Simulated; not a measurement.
# ErS5, a composed functional: a self-consistent calculation at fixed positions

Program: an electronic-structure code (development build), plane waves with its own PAW datasets. The cell is a known structure type with other elements put in, then strained and with its atoms displaced. It was generated, and needn't be a real material.

## Input

Lengths are in Å, energies in eV and positions fractional. Keys for the starting density, mixing and convergence are left out.

```yaml
crystal:
  lattice:
    - [3.033961, 5.181302, -0.178966]
    - [-2.813506, 5.054022, -0.247167]
    - [0.052974, -0.191097, 4.806791]
  atoms:
    - { symbol: Er, position: [0.0151, 0.016255, 0.022138] }
    - { symbol: S, position: [0.301125, 0.369197, 0.034712] }
    - { symbol: S, position: [0.643269, 0.67205, 0.959371] }
    - { symbol: S, position: [0.517471, 0.498073, 0.490248] }
    - { symbol: S, position: [0.502856, 0.013606, 0.478563] }
    - { symbol: S, position: [0.010876, 0.482032, 0.511074] }
kpoints:
  mp_grid: { grid: [4, 4, 4], shift: [0.5, 0.5, 0.0] }
magnetization:
  spin_polarized: false
scf:
  occupations: { method: fermi_dirac, width: 0.012 }
  lower_state_search: "off"
hamiltonian:
  pseudopotentials: { kind: paw }
  xc: { exchange: rpw86, correlation: pbe }
basis:
  ecutwfc: 420
```

## Result

- Free energy: -16732.9884 eV per cell, -2788.8314 eV per atom (its zero depends on the PAW datasets)
- Energy extrapolated to zero smearing: -16732.9752 eV per cell
- Valence electrons: 52
- k-points at the start of the run: 32
- Spin: not polarised

Electrons near each atom are the smooth valence density's integral over a sphere (radii in Å: Er 1.40, S 1.32). The spheres may overlap, only waves up to 11 Å⁻¹ are summed, and the values aren't ionic charges.

| Atom | Electrons |
|---|---|
| Er 1 | 19.74 |
| S 2 | 5.01 |
| S 3 | 5.01 |
| S 4 | 4.95 |
| S 5 | 4.92 |
| S 6 | 4.92 |

Long-wave Fourier components of the smooth valence density, as its integral over the cell times exp(-iG·r), in electrons:

| h k l | d, Å | Re | Im |
|---|---|---|---|
| 1 0 0 | 5.170 | 9.52 | -2.25 |
| 1 1 0 | 5.101 | 9.47 | -3.98 |
| 0 1 0 | 4.975 | 8.52 | -2.11 |
| 0 0 1 | 4.793 | 13.5 | -2.90 |
| 1 1 -1 | 3.646 | 15.1 | -0.93 |
| 0 1 -1 | 3.563 | 16.8 | 2.12 |
| 1 0 -1 | 3.549 | 17.4 | -0.62 |
| 1 0 1 | 3.482 | 14.4 | -3.93 |
| 1 1 1 | 3.358 | 16.2 | -5.14 |
| 0 1 1 | 3.350 | 13.4 | -2.96 |
| 2 1 0 | 2.998 | 16.2 | -2.80 |
| 1 -1 0 | 2.921 | 16.2 | 1.53 |
| 1 2 0 | 2.884 | 15.5 | -3.56 |
| 2 1 -1 | 2.612 | 18.9 | -1.19 |

This state isn't known to be the ground state.
